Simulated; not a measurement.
# NiO3Ca2, revPBE0: a self-consistent calculation at fixed positions

Program: an electronic-structure code (development build), plane waves with its own PAW datasets. The cell is a known structure type with other elements put in, at an estimated volume. It was generated, and needn't be a real material.

## Input

Lengths are in Å, energies in eV and positions fractional. Keys for the starting density, mixing and convergence are left out.

```yaml
crystal:
  lattice:
    - [2.434153, 2.295322, 0.0]
    - [2.434153, -2.295322, 0.0]
    - [1.546299, 0.0, -10.810755]
  atoms:
    - { symbol: Ni, position: [0.702, 0.702, 0.495], spin: 2.0 }
    - { symbol: O, position: [0.183, 0.183, 0.503] }
    - { symbol: O, position: [0.837, 0.837, 0.323] }
    - { symbol: Ca, position: [0.312, 0.312, 0.273] }
    - { symbol: Ca, position: [0.182, 0.182, 0.719] }
    - { symbol: O, position: [0.718, 0.718, 0.662] }
kpoints:
  mp_grid: { grid: [5, 5, 2], shift: [0, 0, 0] }
magnetization:
  spin_polarized: true
scf:
  occupations: { method: fermi_dirac }
hamiltonian:
  pseudopotentials: { kind: paw }
  xc: revpbe0
basis:
  ecutwfc: 420
```

## Result

- Free energy: -11189.1551 eV per cell, -1864.8592 eV per atom (its zero depends on the PAW datasets)
- Energy extrapolated to zero smearing: -11189.1476 eV per cell
- Valence electrons: 56
- k-points at the start of the run: 18
- Spin: collinear
- Total spin moment of the cell: about 1.4 μB

Electrons near each atom are the smooth valence density's integral over a sphere (radii in Å: Ni 1.38, O 0.95, Ca 1.40). The spheres may overlap, only waves up to 11 Å⁻¹ are summed, and the values aren't ionic charges. The spin moments are the program's own, from other spheres that don't overlap.

| Atom | Electrons | Spin moment, μB |
|---|---|---|
| Ni 1 | 17.56 | 1.51 |
| O 2 | 5.57 | 0.00 |
| O 3 | 5.72 | -0.03 |
| Ca 4 | 8.51 | 0.00 |
| Ca 5 | 8.50 | 0.00 |
| O 6 | 5.72 | -0.04 |

Long-wave Fourier components of the smooth valence density, as its integral over the cell times exp(-iG·r), in electrons:

| h k l | d, Å | Re | Im |
|---|---|---|---|
| 0 0 1 | 10.811 | -32.5 | -0.79 |
| 0 0 2 | 5.405 | 0.80 | -0.53 |
| 0 0 3 | 3.604 | -2.73 | 0.86 |
| 0 1 0 | 3.324 | -0.40 | 6.80 |
| 1 0 0 | 3.324 | -0.40 | 6.80 |
| 0 1 1 | 3.268 | 1.46 | -9.55 |
| 1 0 1 | 3.268 | 1.46 | -9.55 |
| 0 1 -1 | 3.093 | 1.36 | -12.7 |
| 1 0 -1 | 3.093 | 1.36 | -12.7 |
| 0 1 2 | 2.963 | -3.76 | 14.6 |
| 1 0 2 | 2.963 | -3.76 | 14.6 |
| 0 1 -2 | 2.716 | -2.66 | 12.3 |
| 1 0 -2 | 2.716 | -2.66 | 12.3 |
| 0 0 4 | 2.703 | 21.4 | 1.45 |

This state isn't known to be the ground state.
